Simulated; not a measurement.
# Au4Dy2, a composed functional: a self-consistent calculation at fixed positions

Program: an electronic-structure code (development build), plane waves with its own PAW datasets. The cell is a known structure type with other elements put in, then strained and with its atoms displaced. It was generated, and needn't be a real material.

## Input

Lengths are in Å, energies in eV and positions fractional. Keys for the starting density, mixing and convergence are left out.

```yaml
crystal:
  lattice:
    - [0.043232, 3.909365, 3.890614]
    - [3.95875, 0.000114, 3.933732]
    - [4.025125, 4.018859, -0.066261]
  atoms:
    - { symbol: Au, position: [0.694159, 0.593435, 0.611737] }
    - { symbol: Au, position: [0.147601, 0.577481, 0.6127] }
    - { symbol: Au, position: [0.629653, 0.675287, 0.081932] }
    - { symbol: Au, position: [0.65579, 0.086353, 0.586073] }
    - { symbol: Dy, position: [0.946443, 0.042216, 0.994367] }
    - { symbol: Dy, position: [0.245352, 0.248063, 0.230179] }
kpoints:
  mp_grid: { grid: [4, 4, 4], shift: [0.0, 0.0, 0.0] }
magnetization:
  spin_polarized: false
scf:
  occupations: { method: tetrahedron }
  lower_state_search: "off"
hamiltonian:
  pseudopotentials: { kind: paw }
  xc:
    exchange: { pbe: { weight: 1.0, kappa: 0.94, mu: 0.1596 } }
    correlation: pbe
basis:
  ecutwfc: 420
```

## Result

- Free energy: -73275.6921 eV per cell, -12212.6153 eV per atom (its zero depends on the PAW datasets)
- Valence electrons: 116
- k-points at the start of the run: 36
- Spin: not polarised

Electrons near each atom are the smooth valence density's integral over a sphere (radii in Å: Au 1.40, Dy 1.40). The spheres may overlap, only waves up to 11 Å⁻¹ are summed, and the values aren't ionic charges.

| Atom | Electrons |
|---|---|
| Au 1 | 18.07 |
| Au 2 | 18.00 |
| Au 3 | 17.95 |
| Au 4 | 18.01 |
| Dy 5 | 17.95 |
| Dy 6 | 17.90 |

Long-wave Fourier components of the smooth valence density, as its integral over the cell times exp(-iG·r), in electrons:

| h k l | d, Å | Re | Im |
|---|---|---|---|
| 0 0 1 | 4.665 | -5.20 | 4.90 |
| 0 1 0 | 4.563 | -4.48 | 1.18 |
| 1 1 1 | 4.562 | -1.28 | -9.98 |
| 1 0 0 | 4.497 | 0.40 | 15.2 |
| 0 1 1 | 3.969 | 2.98 | -5.58 |
| 1 0 1 | 3.962 | -7.49 | 3.62 |
| 1 1 0 | 3.944 | -11.1 | 1.48 |
| 1 1 2 | 2.843 | 21.8 | 13.0 |
| 0 1 -1 | 2.834 | 25.2 | 4.99 |
| 1 0 -1 | 2.805 | 21.7 | -2.04 |
| 1 2 1 | 2.790 | 22.8 | -4.54 |
| 1 -1 0 | 2.766 | 21.2 | 12.9 |
| 2 1 1 | 2.757 | 24.1 | 12.4 |
| 1 0 2 | 2.426 | 15.4 | 29.7 |

This state isn't known to be the ground state.
